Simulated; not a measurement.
# H4, B3LYP: a self-consistent calculation at fixed positions

Program: an electronic-structure code (development build), plane waves with its own PAW datasets. The cell is a known structure type with other elements put in, at an estimated volume, with no exact symmetry. It was generated, and needn't be a real material.

## Input

Lengths are in Å, energies in eV and positions fractional. Keys for the starting density, mixing and convergence are left out.

```yaml
crystal:
  lattice:
    - [1.06606099, 1.84377683, -0.00619013]
    - [-1.06111575, 1.84092225, -0.00630229]
    - [0.00036074, -0.02335697, 6.81832929]
  atoms:
    - { symbol: H, position: [0.029856, 0.016654, 0.003026] }
    - { symbol: H, position: [0.023358, 0.947973, 0.494313] }
    - { symbol: H, position: [0.336309, 0.33854, 0.753038] }
    - { symbol: H, position: [0.702201, 0.655253, 0.248103] }
kpoints:
  mp_grid: { grid: [6, 6, 2], shift: [0, 0, 0] }
magnetization:
  spin_polarized: false
scf:
  occupations: { method: fermi_dirac }
hamiltonian:
  pseudopotentials: { kind: paw }
  xc: b3lyp
basis:
  ecutwfc: 420
```

## Result

The hybrid ran on the mesh above. Its free energy and density were then corrected to a 9×9×3 mesh, by adding the change that a BLYP run showed between the two meshes.

- Free energy: -56.1729 eV per cell, -14.0432 eV per atom (its zero depends on the PAW datasets)
- Valence electrons: 4
- k-points at the start of the run: 40
- Spin: not polarised

Electrons near each atom are the smooth valence density's integral over a sphere (radii in Å: H 0.66). The spheres may overlap, only waves up to 11 Å⁻¹ are summed, and the values aren't ionic charges.

| Atom | Electrons |
|---|---|
| H 1 | 0.41 |
| H 2 | 0.41 |
| H 3 | 0.41 |
| H 4 | 0.41 |

Long-wave Fourier components of the smooth valence density, as its integral over the cell times exp(-iG·r), in electrons:

| h k l | d, Å | Re | Im |
|---|---|---|---|
| 0 0 1 | 6.818 | 0.03 | -0.05 |
| 0 0 2 | 3.409 | 0.00 | 0.03 |
| 0 0 3 | 2.273 | -0.03 | -0.06 |
| 1 0 0 | 1.844 | 0.30 | -0.06 |
| 1 1 0 | 1.842 | 0.22 | 0.00 |
| 0 1 0 | 1.840 | 0.22 | 0.05 |
| 1 0 -1 | 1.782 | -0.43 | 0.05 |
| 1 1 -1 | 1.782 | 0.38 | -0.14 |
| 1 0 1 | 1.779 | 0.42 | -0.08 |
| 0 1 -1 | 1.778 | -0.38 | -0.10 |
| 1 1 1 | 1.776 | -0.40 | -0.08 |
| 0 1 1 | 1.775 | 0.40 | -0.11 |
| 0 0 4 | 1.705 | 0.83 | 0.01 |
| 1 1 -2 | 1.625 | 0.58 | -0.05 |

This state isn't known to be the ground state.
